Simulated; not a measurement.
# N2Si2O2C2, r2SCAN0: a self-consistent calculation at fixed positions

Program: an electronic-structure code (development build), plane waves with its own PAW datasets. The cell is a known structure type with other elements put in, then strained and with its atoms displaced. It was generated, and needn't be a real material.

## Input

Lengths are in Å, energies in eV and positions fractional. Keys for the starting density, mixing and convergence are left out.

```yaml
crystal:
  lattice:
    - [5.39897, 0.010617, 0.052967]
    - [0.012361, 6.20767, 0.053638]
    - [0.03306, 0.028755, 3.449069]
  atoms:
    - { symbol: "N", position: [0.782777, 0.233273, 0.22527] }
    - { symbol: "N", position: [0.215022, 0.756473, 0.780023] }
    - { symbol: Si, position: [0.981373, 0.000564, 0.983792] }
    - { symbol: Si, position: [0.019288, 0.495441, 0.019075] }
    - { symbol: O, position: [0.377804, 0.25241, 0.44237] }
    - { symbol: O, position: [0.615411, 0.733326, 0.557577] }
    - { symbol: C, position: [0.592592, 0.232693, 0.359559] }
    - { symbol: C, position: [0.414249, 0.742283, 0.665431] }
kpoints:
  mp_grid: { grid: [2, 2, 3], shift: [0, 0, 0] }
magnetization:
  spin_polarized: false
scf:
  occupations: { method: fermi_dirac }
hamiltonian:
  pseudopotentials: { kind: paw }
  xc: r2scan0
basis:
  ecutwfc: 500
```

## Result

The hybrid ran on the mesh above. Its free energy and density were then corrected to a 4×3×5 mesh, by adding the change that an r2SCAN run showed between the two meshes.

- Free energy: -3677.1768 eV per cell, -459.6471 eV per atom (its zero depends on the PAW datasets)
- Valence electrons: 38
- k-points at the start of the run: 8
- Spin: not polarised

Electrons near each atom are the smooth valence density's integral over a sphere (radii in Å: N 1.02, Si 1.40, O 0.95, C 1.06). The spheres may overlap, only waves up to 11 Å⁻¹ are summed, and the values aren't ionic charges.

| Atom | Electrons |
|---|---|
| N 1 | 5.68 |
| N 2 | 5.61 |
| Si 3 | 2.99 |
| Si 4 | 2.83 |
| O 5 | 6.01 |
| O 6 | 6.11 |
| C 7 | 5.89 |
| C 8 | 6.05 |

Long-wave Fourier components of the smooth valence density, as its integral over the cell times exp(-iG·r), in electrons:

| h k l | d, Å | Re | Im |
|---|---|---|---|
| 0 1 0 | 6.207 | 0.17 | -0.11 |
| 1 0 0 | 5.398 | -6.34 | -0.08 |
| 1 1 0 | 4.081 | 4.24 | 0.41 |
| 1 -1 0 | 4.066 | -3.40 | 0.80 |
| 0 0 1 | 3.448 | -7.81 | 0.16 |
| 0 2 0 | 3.103 | -18.3 | -1.86 |
| 0 1 1 | 3.036 | -12.8 | -0.02 |
| 0 1 -1 | 2.993 | 13.7 | 0.76 |
| 1 0 1 | 2.932 | 16.3 | -0.34 |
| 1 0 -1 | 2.881 | 3.37 | 0.02 |
| 2 0 0 | 2.699 | -2.33 | -0.11 |
| 1 2 0 | 2.695 | 10.7 | 1.21 |
| 1 -2 0 | 2.686 | 7.37 | -0.80 |
| 1 1 1 | 2.668 | 8.94 | 0.73 |

This state isn't known to be the ground state.
